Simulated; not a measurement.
# Co2NdH2, PBE: a self-consistent calculation at fixed positions

Program: an electronic-structure code (development build), plane waves with its own PAW datasets. The cell is a known structure type with other elements put in, then strained and with its atoms displaced. It was generated, and needn't be a real material.

## Input

Lengths are in Å, energies in eV and positions fractional. Keys for the starting density, mixing and convergence are left out.

```yaml
crystal:
  lattice:
    - [-0.002912, 3.580619, 0.006855]
    - [3.578578, -0.002912, -0.000441]
    - [1.788437, 1.779465, -4.924121]
  atoms:
    - { symbol: Co, position: [0.759855, 0.245114, 0.48386] }
    - { symbol: Co, position: [0.244822, 0.772179, 0.49374] }
    - { symbol: Nd, position: [0.029585, 0.973777, 0.989385] }
    - { symbol: H, position: [0.372562, 0.388817, 0.255248] }
    - { symbol: H, position: [0.600745, 0.628655, 0.763325] }
kpoints:
  mp_grid: { grid: [5, 5, 4], shift: [0.0, 0.0, 0.0] }
magnetization:
  spin_polarized: false
scf:
  occupations: { method: fermi_dirac }
  lower_state_search: "off"
hamiltonian:
  pseudopotentials: { kind: paw }
  xc: pbe
basis:
  ecutwfc: 420
```

## Result

- Free energy: -17612.6334 eV per cell, -3522.5267 eV per atom (its zero depends on the PAW datasets)
- Energy extrapolated to zero smearing: -17612.3077 eV per cell
- Valence electrons: 50
- k-points at the start of the run: 51
- Spin: not polarised

Electrons near each atom are the smooth valence density's integral over a sphere (radii in Å: Co 1.39, Nd 1.40, H 0.66). The spheres may overlap, only waves up to 11 Å⁻¹ are summed, and the values aren't ionic charges.

| Atom | Electrons |
|---|---|
| Co 1 | 16.58 |
| Co 2 | 16.58 |
| Nd 3 | 11.61 |
| H 4 | 0.55 |
| H 5 | 0.56 |

Long-wave Fourier components of the smooth valence density, as its integral over the cell times exp(-iG·r), in electrons:

| h k l | d, Å | Re | Im |
|---|---|---|---|
| 0 0 1 | 4.927 | -19.9 | -1.44 |
| 1 0 0 | 3.369 | 7.60 | -1.50 |
| 0 1 1 | 3.364 | 3.21 | 1.79 |
| 0 1 0 | 3.363 | 8.65 | 1.19 |
| 1 0 1 | 3.361 | 6.07 | -0.96 |
| 1 -1 0 | 2.533 | -16.7 | -2.51 |
| 1 1 1 | 2.529 | -16.5 | 0.17 |
| 0 0 2 | 2.464 | 25.7 | 3.91 |
| 1 0 -1 | 2.425 | 3.44 | -0.93 |
| 0 1 2 | 2.420 | 8.42 | 1.54 |
| 0 1 -1 | 2.420 | 4.14 | 0.63 |
| 1 0 2 | 2.416 | 5.07 | -0.33 |
| 1 -1 -1 | 2.256 | 24.7 | -2.32 |
| 1 1 0 | 2.252 | 25.3 | -1.55 |

This state isn't known to be the ground state.
